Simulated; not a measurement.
# Sr2RuO4, PBE +U with spin-orbit coupling: a self-consistent calculation at fixed positions

Program: an electronic-structure code (development build), plane waves with its own PAW datasets. The cell matches entry 2001493 of the Crystallography Open Database, at 1.036 times its volume per atom.

## Input

Lengths are in Å, energies in eV and positions fractional. Keys for the starting density, mixing and convergence are left out.

```yaml
crystal:
  lattice:
    - [0.0, 3.90576, 0.0]
    - [3.90576, 0.0, 0.0]
    - [1.95288, 1.95288, -6.43945]
  atoms:
    - { symbol: Sr, position: [0.14684, 0.14684, 0.70632] }
    - { symbol: Sr, position: [0.85316, 0.85316, 0.29368] }
    - { symbol: Ru, position: [0.5, 0.5, 0.0], spin: 2, spin_axis: [-0.90274, -0.04493, 0.42784] }
    - { symbol: O, position: [0.5, 0.0, 0.0] }
    - { symbol: O, position: [0.0, 0.5, 0.0] }
    - { symbol: O, position: [0.3381, 0.3381, 0.3238] }
    - { symbol: O, position: [0.6619, 0.6619, 0.6762] }
kpoints:
  mp_grid: { grid: [5, 5, 3], shift: [0.0, 0.0, 0.0] }
magnetization:
  noncollinear: true
  spin_orbit: true
scf:
  occupations: { method: fermi_dirac, width: 0.0239 }
hamiltonian:
  pseudopotentials: { kind: paw_fr }
  xc: pbe
  hubbard:
    projectors: all-electron-ortho-atomic
    sites: [{ species: Ru, l: d, u_eff: 3.73 }]
basis:
  ecutwfc: 420
```

## Result

- Free energy: -15241.2319 eV per cell, -2177.3188 eV per atom (its zero depends on the PAW datasets)
- Energy extrapolated to zero smearing: -15241.2314 eV per cell
- Valence electrons: 60
- k-points at the start of the run: 38
- Spin: spinor wavefunctions
- Total spin moment of the cell: about (0.0, 0.0, 2.0) μB

Electrons near each atom are the smooth valence density's integral over a sphere (radii in Å: Sr 1.40, Ru 1.40, O 0.95). The spheres may overlap, only waves up to 11 Å⁻¹ are summed, and the values aren't ionic charges. The spin moments are the program's own, under a smooth weight round each atom that overlaps its neighbours', so an atom can show some of a neighbour's spin and they needn't add up to the total.

| Atom | Electrons | Spin moment (x, y, z), μB |
|---|---|---|
| Sr 1 | 8.08 | 0.00, 0.00, 0.01 |
| Sr 2 | 8.08 | 0.00, 0.00, 0.01 |
| Ru 3 | 15.74 | -0.01, -0.01, 1.20 |
| O 4 | 5.76 | 0.00, 0.00, 0.36 |
| O 5 | 5.75 | 0.00, 0.00, 0.34 |
| O 6 | 5.62 | 0.00, 0.00, 0.10 |
| O 7 | 5.62 | 0.00, 0.00, 0.10 |

Eigenvalues of the Hubbard occupation matrices (spin and orbital together):

- Ru 3 4d: 0.31 0.37 0.39 0.41 0.45 0.62 0.80 0.99 0.99 0.99

Long-wave Fourier components of the smooth valence density, as its integral over the cell times exp(-iG·r), in electrons:

| h k l | d, Å | Re | Im |
|---|---|---|---|
| 0 0 1 | 6.439 | 15.9 | 0.00 |
| 0 1 0 | 3.738 | -9.48 | 0.00 |
| 0 1 1 | 3.738 | -9.48 | 0.00 |
| 1 0 0 | 3.738 | -9.42 | 0.00 |
| 1 0 1 | 3.738 | -9.42 | 0.00 |
| 0 0 2 | 3.220 | 5.05 | 0.00 |
| 0 1 2 | 2.889 | -8.57 | 0.00 |
| 0 1 -1 | 2.889 | -8.57 | 0.00 |
| 1 0 2 | 2.889 | -8.56 | 0.00 |
| 1 0 -1 | 2.889 | -8.56 | 0.00 |
| 1 1 1 | 2.762 | 17.2 | 0.00 |
| 1 -1 0 | 2.762 | 17.2 | 0.00 |
| 1 1 0 | 2.538 | -5.54 | 0.00 |
| 1 1 2 | 2.538 | -5.54 | 0.00 |

This state isn't known to be the ground state.
